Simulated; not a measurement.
# Ba2Sb2Li2, a composed functional: a self-consistent calculation at fixed positions

Program: an electronic-structure code (development build), plane waves with its own PAW datasets. The cell matches entry 2200086 of the Crystallography Open Database, at 1.004 times its volume per atom.

## Input

Lengths are in Å, energies in eV and positions fractional. Keys for the starting density, mixing and convergence are left out.

```yaml
crystal:
  lattice:
    - [4.904435, 0.0, 0.0]
    - [-2.452217, 4.247369, 0.0]
    - [0.0, 0.0, 9.025473]
  atoms:
    - { symbol: Ba, position: [0.0, 0.0, 0.0] }
    - { symbol: Ba, position: [0.0, 0.0, 0.5] }
    - { symbol: Sb, position: [0.6667, 0.3333, 0.25] }
    - { symbol: Sb, position: [0.3334, 0.6667, 0.75] }
    - { symbol: Li, position: [0.3333, 0.6667, 0.25] }
    - { symbol: Li, position: [0.6666, 0.3333, 0.75] }
kpoints:
  mp_grid: { grid: [3, 3, 1], shift: [0, 0, 0] }
magnetization:
  spin_polarized: false
scf:
  occupations: { method: methfessel_paxton, width: 0.043 }
hamiltonian:
  pseudopotentials: { kind: paw }
  xc:
    exchange: pbe
    correlation: pbe
    exx: { coeff: 0.252, omega: 0.181 }
basis:
  ecutwfc: 420
```

## Result

The hybrid ran on the mesh above. Its free energy and density were then corrected to a 4×4×2 mesh, by adding the change that a PBE run showed between the two meshes.

- Free energy: -25302.4264 eV per cell, -4217.0711 eV per atom (its zero depends on the PAW datasets)
- Valence electrons: 56
- k-points at the start of the run: 4
- Spin: not polarised

Electrons near each atom are the smooth valence density's integral over a sphere (radii in Å: Ba 1.40, Sb 1.40, Li 1.40). The spheres may overlap, only waves up to 11 Å⁻¹ are summed, and the values aren't ionic charges.

| Atom | Electrons |
|---|---|
| Ba 1 | 7.35 |
| Ba 2 | 7.35 |
| Sb 3 | 13.20 |
| Sb 4 | 13.20 |
| Li 5 | 2.64 |
| Li 6 | 2.64 |

Long-wave Fourier components of the smooth valence density, as its integral over the cell times exp(-iG·r), in electrons:

| h k l | d, Å | Re | Im |
|---|---|---|---|
| 0 0 2 | 4.513 | -16.3 | 0.00 |
| 0 1 0 | 4.247 | -2.56 | 0.00 |
| 1 0 0 | 4.247 | -2.56 | 0.00 |
| 1 -1 0 | 4.247 | -2.56 | 0.00 |
| 0 1 1 | 3.843 | -15.0 | 0.00 |
| 0 1 -1 | 3.843 | 15.0 | 0.00 |
| 1 0 1 | 3.843 | 15.0 | -0.01 |
| 1 0 -1 | 3.843 | -15.0 | 0.01 |
| 1 -1 1 | 3.843 | -15.0 | 0.01 |
| 1 -1 -1 | 3.843 | 15.0 | -0.01 |
| 0 1 2 | 3.093 | 18.2 | 0.00 |
| 0 1 -2 | 3.093 | 18.2 | 0.00 |
| 1 0 2 | 3.093 | 18.2 | 0.00 |
| 1 0 -2 | 3.093 | 18.2 | 0.00 |

This state isn't known to be the ground state.
